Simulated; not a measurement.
# Sn6Ge2, a composed functional: a self-consistent calculation at fixed positions

Program: an electronic-structure code (development build), plane waves with its own PAW datasets. The cell is a known structure type with other elements put in, at an estimated volume, with no exact symmetry. It was generated, and needn't be a real material.

## Input

Lengths are in Å, energies in eV and positions fractional. Keys for the starting density, mixing and convergence are left out.

```yaml
crystal:
  lattice:
    - [5.61900891, -0.01336042, 0.01554252]
    - [-0.01336042, 5.6342481, -0.01159831]
    - [0.01554252, -0.01159831, 5.62796049]
  atoms:
    - { symbol: Sn, position: [0.257243, 0.007375, 0.500955] }
    - { symbol: Sn, position: [0.506661, 0.726776, 0.983646] }
    - { symbol: Sn, position: [0.736008, 4.7e-05, 0.515047] }
    - { symbol: Sn, position: [0.509174, 0.248527, 0.0118] }
    - { symbol: Sn, position: [0.007082, 0.492446, 0.743734] }
    - { symbol: Sn, position: [0.007462, 0.495852, 0.232777] }
    - { symbol: Ge, position: [0.988984, 0.976595, 0.004492] }
    - { symbol: Ge, position: [0.510258, 0.496113, 0.505441] }
kpoints:
  mp_grid: { grid: [3, 3, 3], shift: [0.0, 0.0, 0.5] }
magnetization:
  spin_polarized: false
scf:
  occupations: { method: fermi_dirac, width: 0.0251 }
  lower_state_search: "off"
hamiltonian:
  pseudopotentials: { kind: paw }
  xc: { exchange: r2scan, correlation: pbesol }
basis:
  ecutwfc: 500
```

## Result

- Free energy: -44898.0226 eV per cell, -5612.2528 eV per atom (its zero depends on the PAW datasets)
- Energy extrapolated to zero smearing: -44898.0190 eV per cell
- Valence electrons: 112
- k-points at the start of the run: 14
- Spin: not polarised

Electrons near each atom are the smooth valence density's integral over a sphere (radii in Å: Sn 1.40, Ge 1.40). The spheres may overlap, only waves up to 11 Å⁻¹ are summed, and the values aren't ionic charges.

| Atom | Electrons |
|---|---|
| Sn 1 | 12.29 |
| Sn 2 | 12.29 |
| Sn 3 | 12.30 |
| Sn 4 | 12.30 |
| Sn 5 | 12.32 |
| Sn 6 | 12.30 |
| Ge 7 | 12.75 |
| Ge 8 | 12.78 |

Long-wave Fourier components of the smooth valence density, as its integral over the cell times exp(-iG·r), in electrons:

| h k l | d, Å | Re | Im |
|---|---|---|---|
| 0 1 0 | 5.634 | -1.72 | -0.02 |
| 0 0 1 | 5.628 | 0.76 | 1.64 |
| 1 0 0 | 5.619 | -1.53 | 1.70 |
| 0 1 -1 | 3.990 | 1.60 | 2.11 |
| 1 -1 0 | 3.988 | 2.51 | -0.39 |
| 1 0 1 | 3.987 | 3.40 | 0.06 |
| 0 1 1 | 3.974 | -1.35 | 2.33 |
| 1 1 0 | 3.969 | 1.68 | 2.15 |
| 1 0 -1 | 3.965 | 5.21 | 2.08 |
| 1 -1 1 | 3.264 | -1.24 | 0.21 |
| 1 1 1 | 3.245 | 3.10 | 2.67 |
| 1 -1 -1 | 3.244 | 3.65 | -0.10 |
| 1 1 -1 | 3.242 | 1.01 | 2.68 |
| 0 2 0 | 2.817 | 33.9 | 1.22 |

This state isn't known to be the ground state.
